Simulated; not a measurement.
# In2Er2, PBE: a self-consistent calculation at fixed positions

Program: an electronic-structure code (development build), plane waves with its own PAW datasets. The cell is strained, with displaced atoms. It was generated, and needn't be a real material.

## Input

Lengths are in Å, energies in eV and positions fractional. Keys for the starting density, mixing and convergence are left out.

```yaml
crystal:
  lattice:
    - [3.837439, -0.016531, -3.845469]
    - [-0.012249, 3.864014, 0.004282]
    - [3.838698, -0.007967, 3.846728]
  atoms:
    - { symbol: In, position: [0.993965, 0.502542, 0.470842] }
    - { symbol: In, position: [0.520912, 0.506253, 0.039883] }
    - { symbol: Er, position: [0.020522, 0.993169, 0.004442] }
    - { symbol: Er, position: [0.495485, 0.998527, 0.513283] }
kpoints:
  mp_grid: { grid: [4, 5, 4], shift: [0.0, 0.0, 0.0] }
magnetization:
  spin_polarized: false
scf:
  occupations: { method: fermi_dirac }
  lower_state_search: "off"
hamiltonian:
  pseudopotentials: { kind: paw }
  xc: pbe
basis:
  ecutwfc: 420
```

## Result

- Free energy: -35369.9577 eV per cell, -8842.4894 eV per atom (its zero depends on the PAW datasets)
- Energy extrapolated to zero smearing: -35369.3963 eV per cell
- Valence electrons: 70
- k-points at the start of the run: 42
- Spin: not polarised

Electrons near each atom are the smooth valence density's integral over a sphere (radii in Å: In 1.40, Er 1.40). The spheres may overlap, only waves up to 11 Å⁻¹ are summed, and the values aren't ionic charges.

| Atom | Electrons |
|---|---|
| In 1 | 11.48 |
| In 2 | 11.48 |
| Er 3 | 19.96 |
| Er 4 | 19.96 |

Long-wave Fourier components of the smooth valence density, as its integral over the cell times exp(-iG·r), in electrons:

| h k l | d, Å | Re | Im |
|---|---|---|---|
| 0 0 1 | 5.434 | -0.10 | -3.61 |
| 1 0 0 | 5.433 | -0.06 | -1.14 |
| 0 1 0 | 3.864 | 15.0 | 1.39 |
| 1 0 -1 | 3.846 | 15.0 | 0.42 |
| 1 0 1 | 3.838 | 15.6 | -2.12 |
| 1 -1 0 | 3.158 | -0.24 | -3.99 |
| 0 1 -1 | 3.154 | 0.04 | -3.50 |
| 0 1 1 | 3.145 | 0.26 | 4.85 |
| 1 1 0 | 3.140 | -0.16 | -3.34 |
| 1 -1 1 | 2.732 | 40.2 | -4.28 |
| 1 -1 -1 | 2.729 | 40.7 | -0.36 |
| 1 1 -1 | 2.723 | 40.7 | 0.30 |
| 0 0 2 | 2.717 | 39.4 | -3.86 |
| 2 0 0 | 2.716 | 40.2 | -3.96 |

This state isn't known to be the ground state.
